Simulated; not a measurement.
# O6TlCs3, PBE: a self-consistent calculation at fixed positions

Program: an electronic-structure code (development build), plane waves with its own PAW datasets. The cell is a known structure type with other elements put in, then strained and with its atoms displaced. It was generated, and needn't be a real material.

## Input

Lengths are in Å, energies in eV and positions fractional. Keys for the starting density, mixing and convergence are left out.

```yaml
crystal:
  lattice:
    - [0.044248, 6.427342, 0.060206]
    - [6.496725, 0.044248, 0.063536]
    - [3.225384, 3.193057, -4.657501]
  atoms:
    - { symbol: O, position: [0.982954, 0.28212, 0.011438] }
    - { symbol: O, position: [0.275132, 0.011618, 0.004521] }
    - { symbol: O, position: [0.013894, 0.712579, 0.978097] }
    - { symbol: O, position: [0.734281, 0.015559, 0.976091] }
    - { symbol: Tl, position: [0.005028, 0.001528, 0.996165] }
    - { symbol: O, position: [0.223657, 0.21138, 0.569189] }
    - { symbol: O, position: [0.770199, 0.786708, 0.441681] }
    - { symbol: Cs, position: [0.482997, 0.492428, 0.021482] }
    - { symbol: Cs, position: [0.756198, 0.246879, 0.49701] }
    - { symbol: Cs, position: [0.257509, 0.745541, 0.492561] }
kpoints:
  mp_grid: { grid: [4, 4, 4], shift: [0.0, 0.0, 0.0] }
magnetization:
  spin_polarized: false
scf:
  occupations: { method: fermi_dirac }
  lower_state_search: "off"
hamiltonian:
  pseudopotentials: { kind: paw }
  xc: pbe
basis:
  ecutwfc: 420
```

## Result

- Free energy: -31845.4462 eV per cell, -3184.5446 eV per atom (its zero depends on the PAW datasets)
- Energy extrapolated to zero smearing: -31845.2927 eV per cell
- Valence electrons: 76
- k-points at the start of the run: 36
- Spin: not polarised

Electrons near each atom are the smooth valence density's integral over a sphere (radii in Å: O 0.95, Tl 1.40, Cs 1.40). The spheres may overlap, only waves up to 11 Å⁻¹ are summed, and the values aren't ionic charges.

| Atom | Electrons |
|---|---|
| O 1 | 5.56 |
| O 2 | 5.68 |
| O 3 | 5.53 |
| O 4 | 5.63 |
| Tl 5 | 13.02 |
| O 6 | 5.49 |
| O 7 | 5.44 |
| Cs 8 | 6.70 |
| Cs 9 | 6.73 |
| Cs 10 | 6.73 |

Long-wave Fourier components of the smooth valence density, as its integral over the cell times exp(-iG·r), in electrons:

| h k l | d, Å | Re | Im |
|---|---|---|---|
| 0 1 0 | 5.399 | 15.3 | -1.35 |
| 1 0 0 | 5.357 | 15.2 | -0.78 |
| 0 1 1 | 5.303 | 13.6 | 0.19 |
| 1 0 1 | 5.267 | 15.3 | 0.45 |
| 0 0 1 | 4.718 | 15.2 | 0.47 |
| 1 1 1 | 4.599 | 9.97 | -0.32 |
| 1 -1 0 | 4.538 | 9.66 | 0.90 |
| 1 1 0 | 3.338 | 7.18 | -0.02 |
| 1 -1 1 | 3.271 | 5.41 | -0.62 |
| 1 -1 -1 | 3.270 | 4.42 | -0.65 |
| 1 1 2 | 3.250 | 3.32 | 0.05 |
| 0 2 1 | 3.248 | 28.1 | -1.30 |
| 2 0 1 | 3.213 | 26.9 | 0.14 |
| 0 1 -1 | 2.852 | 5.94 | -2.09 |

This state isn't known to be the ground state.
